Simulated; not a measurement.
# Mn2Sn2Sr2VF3K, PBE +U: a self-consistent calculation at fixed positions

Program: an electronic-structure code (development build), plane waves with its own PAW datasets. The cell is a stack of two films. It was generated, and needn't be a real material.

## Input

Lengths are in Å, energies in eV and positions fractional. Keys for the starting density, mixing and convergence are left out.

```yaml
crystal:
  lattice:
    - [4.398813, 0.001922, 0.016099]
    - [-0.001922, -4.460109, 0.005141]
    - [0.047353, -0.015122, 13.139628]
  atoms:
    - { symbol: Mn, position: [0.117294, 0.099582, 0.346765] }
    - { symbol: Mn, position: [0.625105, 0.575307, 0.339761] }
    - { symbol: Sn, position: [0.637109, 0.147005, 0.105513] }
    - { symbol: Sn, position: [0.131953, 0.615494, 0.559439] }
    - { symbol: Sr, position: [0.611994, 0.150662, 0.488922] }
    - { symbol: Sr, position: [0.14851, 0.626411, 0.199266] }
    - { symbol: V, position: [0.36182, 0.111642, 0.783192] }
    - { symbol: F, position: [0.381046, 0.588614, 0.782296] }
    - { symbol: F, position: [0.875157, 0.080003, 0.7748] }
    - { symbol: F, position: [0.385287, 0.06716, 0.910379] }
    - { symbol: K, position: [0.890125, 0.609506, 0.917932] }
kpoints:
  mp_grid: { grid: [4, 4, 2], shift: [0.0, 0.0, 0.5] }
magnetization:
  spin_polarized: true
scf:
  occupations: { method: fermi_dirac }
hamiltonian:
  pseudopotentials: { kind: paw }
  xc: pbe
  hubbard:
    projectors: all-electron-ortho-atomic
    sites:
      - { species: Mn, l: d, u_eff: 5.5 }
      - { species: V, l: d, u_eff: 5.08 }
total_charge: -1
basis:
  ecutwfc: 420
```

## Result

- Free energy: -33795.9431 eV per cell, -3072.3585 eV per atom (its zero depends on the PAW datasets)
- Energy extrapolated to zero smearing: -33795.8860 eV per cell
- Valence electrons: 122
- k-points at the start of the run: 16
- Spin: collinear
- Total spin moment of the cell: about 3.4 μB

Electrons near each atom are the smooth valence density's integral over a sphere (radii in Å: Mn 1.40, Sn 1.40, Sr 1.40, V 1.40, F 0.96, K 1.40). The spheres may overlap, only waves up to 11 Å⁻¹ are summed, and the values aren't ionic charges. The spin moments are the program's own, from other spheres that don't overlap.

| Atom | Electrons | Spin moment, μB |
|---|---|---|
| Mn 1 | 14.09 | 4.04 |
| Mn 2 | 14.14 | -3.74 |
| Sn 3 | 12.21 | 0.02 |
| Sn 4 | 12.22 | 0.00 |
| Sr 5 | 8.26 | 0.01 |
| Sr 6 | 8.22 | 0.01 |
| V 7 | 12.70 | 1.84 |
| F 8 | 6.71 | 0.01 |
| F 9 | 6.71 | 0.01 |
| F 10 | 6.85 | 0.04 |
| K 11 | 7.85 | 0.00 |

Long-wave Fourier components of the smooth valence density, as its integral over the cell times exp(-iG·r), in electrons:

| h k l | d, Å | Re | Im |
|---|---|---|---|
| 0 0 1 | 13.139 | -6.23 | -3.60 |
| 0 0 2 | 6.570 | -13.4 | 23.2 |
| 0 1 0 | 4.460 | 5.30 | -8.39 |
| 1 0 0 | 4.399 | -6.93 | -7.87 |
| 0 0 3 | 4.380 | -9.61 | -8.68 |
| 0 1 1 | 4.226 | 9.72 | 1.72 |
| 0 1 -1 | 4.220 | 8.53 | -11.7 |
| 1 0 1 | 4.180 | 3.50 | 2.77 |
| 1 0 -1 | 4.162 | -18.6 | 9.02 |
| 0 1 2 | 3.694 | -0.35 | 6.39 |
| 0 1 -2 | 3.686 | -5.72 | -3.86 |
| 1 0 2 | 3.667 | 5.20 | 6.11 |
| 1 0 -2 | 3.643 | 0.16 | 12.9 |
| 0 0 4 | 3.285 | -7.53 | -27.2 |

This state isn't known to be the ground state.
